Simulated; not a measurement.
# WOBr4, PBE with spin-orbit coupling: a self-consistent calculation at fixed positions

Program: an electronic-structure code (development build), plane waves with its own PAW datasets. The cell is a known structure type with other elements put in, at an estimated volume. It was generated, and needn't be a real material.

## Input

Lengths are in Å, energies in eV and positions fractional. Keys for the starting density, mixing and convergence are left out.

```yaml
crystal:
  lattice:
    - [0.0, 0.0, 4.213542]
    - [4.471944, -4.471944, 2.106771]
    - [4.471944, 4.471944, -2.106771]
  atoms:
    - { symbol: W, position: [0.0, 0.0, 0.0], spin: 1, spin_axis: [0.67086, 0.67086, -0.31605] }
    - { symbol: O, position: [0.545, 0.0, 0.0] }
    - { symbol: Br, position: [0.3373, 0.8085, 0.3253] }
    - { symbol: Br, position: [0.1458, 0.6747, 0.8085] }
    - { symbol: Br, position: [0.8205, 0.1915, 0.6747] }
    - { symbol: Br, position: [0.012, 0.3253, 0.1915] }
kpoints:
  mp_grid: { grid: [5, 3, 3], shift: [0.0, 0.5, 0.5] }
magnetization:
  noncollinear: true
  spin_orbit: true
scf:
  occupations: { method: fermi_dirac }
hamiltonian:
  pseudopotentials: { kind: paw_fr }
  xc: pbe
basis:
  ecutwfc: 420
```

## Result

- Free energy: -22113.3591 eV per cell, -3685.5598 eV per atom (its zero depends on the PAW datasets)
- Energy extrapolated to zero smearing: -22113.3581 eV per cell
- Valence electrons: 48
- k-points at the start of the run: 45
- Spin: spinor wavefunctions, with every site's spin moment under 0.01 μB

Electrons near each atom are the smooth valence density's integral over a sphere (radii in Å: W 1.40, O 0.95, Br 1.40). The spheres may overlap, only waves up to 11 Å⁻¹ are summed, and the values aren't ionic charges.

| Atom | Electrons |
|---|---|
| W 1 | 12.53 |
| O 2 | 5.58 |
| Br 3 | 6.11 |
| Br 4 | 6.11 |
| Br 5 | 6.11 |
| Br 6 | 6.11 |

Long-wave Fourier components of the smooth valence density, as its integral over the cell times exp(-iG·r), in electrons:

| h k l | d, Å | Re | Im |
|---|---|---|---|
| 0 0 1 | 6.324 | 16.2 | 0.00 |
| 0 1 0 | 6.324 | 16.2 | 0.00 |
| 0 1 1 | 4.472 | 12.0 | 0.00 |
| 0 1 -1 | 4.472 | 12.0 | 0.00 |
| 1 0 0 | 3.812 | 10.2 | -1.86 |
| 1 0 -1 | 3.812 | 10.2 | -1.86 |
| 1 1 0 | 3.812 | 10.2 | -1.86 |
| 1 1 -1 | 3.812 | 10.2 | -1.86 |
| 0 0 2 | 3.162 | 3.73 | 0.00 |
| 0 2 0 | 3.162 | 3.73 | 0.00 |
| 1 0 1 | 2.901 | 1.94 | 1.67 |
| 1 0 -2 | 2.901 | -5.25 | 5.54 |
| 1 1 1 | 2.901 | -5.25 | 5.54 |
| 1 1 -2 | 2.901 | 1.94 | 1.67 |

This state isn't known to be the ground state.
